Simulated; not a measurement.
# H4K2N2, PBE: a self-consistent calculation at fixed positions

Program: an electronic-structure code (development build), plane waves with its own PAW datasets. The cell matches entry 1537494 of the Crystallography Open Database, at 1.045 times its volume per atom.

## Input

Lengths are in Å, energies in eV and positions fractional. Keys for the starting density, mixing and convergence are left out.

```yaml
crystal:
  lattice:
    - [4.654234, 0.0, 0.0]
    - [0.0, 3.962087, 0.0]
    - [-0.638227, 0.0, 6.283257]
  atoms:
    - { symbol: H, position: [0.29, 0.04, 0.88] }
    - { symbol: H, position: [0.71, 0.54, 0.12] }
    - { symbol: H, position: [0.71, 0.96, 0.12] }
    - { symbol: H, position: [0.29, 0.46, 0.88] }
    - { symbol: K, position: [0.228, 0.25, 0.295] }
    - { symbol: K, position: [0.772, 0.75, 0.705] }
    - { symbol: "N", position: [0.289, 0.25, 0.778] }
    - { symbol: "N", position: [0.711, 0.75, 0.222] }
kpoints:
  mp_grid: { grid: [4, 5, 3], shift: [0.0, 0.0, 0.0] }
magnetization:
  spin_polarized: false
scf:
  occupations: { method: fermi_dirac, width: 0.0799 }
  lower_state_search: "off"
hamiltonian:
  pseudopotentials: { kind: paw }
  xc: pbe
basis:
  ecutwfc: 420
```

## Result

- Free energy: -3909.6517 eV per cell, -488.7065 eV per atom (its zero depends on the PAW datasets)
- Energy extrapolated to zero smearing: -3909.6517 eV per cell
- Valence electrons: 32
- k-points at the start of the run: 21
- Spin: not polarised

Electrons near each atom are the smooth valence density's integral over a sphere (radii in Å: H 0.66, K 1.40, N 1.02). The spheres may overlap, only waves up to 11 Å⁻¹ are summed, and the values aren't ionic charges.

| Atom | Electrons |
|---|---|
| H 1 | 0.92 |
| H 2 | 0.92 |
| H 3 | 0.92 |
| H 4 | 0.92 |
| K 5 | 7.83 |
| K 6 | 7.83 |
| N 7 | 5.10 |
| N 8 | 5.10 |

Long-wave Fourier components of the smooth valence density, as its integral over the cell times exp(-iG·r), in electrons:

| h k l | d, Å | Re | Im |
|---|---|---|---|
| 0 0 1 | 6.283 | -0.10 | 0.00 |
| 1 0 0 | 4.630 | -1.07 | 0.00 |
| 1 0 -1 | 3.922 | 0.56 | 0.00 |
| 1 0 1 | 3.560 | -3.01 | 0.00 |
| 0 1 1 | 3.351 | -2.36 | 0.00 |
| 0 1 -1 | 3.351 | 2.36 | 0.00 |
| 0 0 2 | 3.142 | -15.8 | 0.00 |
| 1 1 0 | 3.010 | -17.6 | 0.00 |
| 1 -1 0 | 3.010 | 17.6 | 0.00 |
| 1 1 -1 | 2.787 | 4.08 | 0.00 |
| 1 -1 -1 | 2.787 | -4.08 | 0.00 |
| 1 0 -2 | 2.731 | -8.64 | 0.00 |
| 1 1 1 | 2.648 | -1.66 | 0.00 |
| 1 -1 1 | 2.648 | 1.66 | 0.00 |

This state isn't known to be the ground state.
